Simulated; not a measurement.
# S6P2Tl2, a composed functional: a self-consistent calculation at fixed positions

Program: an electronic-structure code (development build), plane waves with its own PAW datasets. The cell is strained, with displaced atoms. It was generated, and needn't be a real material.

## Input

Lengths are in Å, energies in eV and positions fractional. Keys for the starting density, mixing and convergence are left out.

```yaml
crystal:
  lattice:
    - [0.038936, 6.883419, -0.023025]
    - [3.872417, -3.43437, 4.453988]
    - [3.90166, 3.479181, -4.445463]
  atoms:
    - { symbol: S, position: [0.507843, 0.310997, 0.298527] }
    - { symbol: S, position: [0.490231, 0.695128, 0.691245] }
    - { symbol: P, position: [0.345066, 0.341167, 0.657567] }
    - { symbol: P, position: [0.656015, 0.662188, 0.333997] }
    - { symbol: Tl, position: [0.00868, 0.733374, 0.723841] }
    - { symbol: Tl, position: [0.004811, 0.257339, 0.253722] }
    - { symbol: S, position: [0.467002, 0.220624, 0.769608] }
    - { symbol: S, position: [0.985384, 0.235665, 0.780864] }
    - { symbol: S, position: [0.532724, 0.775744, 0.225283] }
    - { symbol: S, position: [0.014921, 0.779896, 0.219898] }
kpoints:
  mp_grid: { grid: [4, 3, 3], shift: [0.0, 0.5, 0.5] }
magnetization:
  spin_polarized: false
scf:
  occupations: { method: fermi_dirac }
  lower_state_search: "off"
hamiltonian:
  pseudopotentials: { kind: paw }
  xc: { exchange: r2scan, correlation: pbe }
basis:
  ecutwfc: 500
```

## Result

- Free energy: -29871.2017 eV per cell, -2987.1202 eV per atom (its zero depends on the PAW datasets)
- Energy extrapolated to zero smearing: -29871.2017 eV per cell
- Valence electrons: 72
- k-points at the start of the run: 19
- Spin: not polarised

Electrons near each atom are the smooth valence density's integral over a sphere (radii in Å: S 1.32, P 1.39, Tl 1.40). The spheres may overlap, only waves up to 11 Å⁻¹ are summed, and the values aren't ionic charges.

| Atom | Electrons |
|---|---|
| S 1 | 5.63 |
| S 2 | 5.63 |
| P 3 | 5.82 |
| P 4 | 5.97 |
| Tl 5 | 11.12 |
| Tl 6 | 11.13 |
| S 7 | 5.53 |
| S 8 | 5.51 |
| S 9 | 5.60 |
| S 10 | 5.53 |

Long-wave Fourier components of the smooth valence density, as the integral over the cell of the density times exp(-iG·r), in electrons:

| h k l | d, Å | Re | Im |
|---|---|---|---|
| 0 1 0 | 5.854 | -5.94 | 0.02 |
| 0 0 1 | 5.841 | -5.84 | -0.33 |
| 1 -1 1 | 5.457 | 8.33 | -1.03 |
| 1 0 0 | 5.421 | 7.90 | -0.93 |
| 1 0 1 | 5.183 | 10.1 | 0.24 |
| 1 -1 0 | 5.124 | 8.45 | 0.29 |
| 0 1 -1 | 4.438 | 8.56 | -0.70 |
| 0 1 1 | 3.887 | -2.66 | -1.85 |
| 2 -1 1 | 3.442 | 12.9 | -0.48 |
| 1 -1 2 | 3.377 | -2.44 | -0.10 |
| 1 -2 1 | 3.366 | -1.57 | -0.10 |
| 1 1 0 | 3.365 | -1.04 | -0.09 |
| 1 0 -1 | 3.344 | -1.97 | 0.20 |
| 1 0 2 | 3.178 | -11.7 | -1.01 |

This state isn't known to be the ground state.
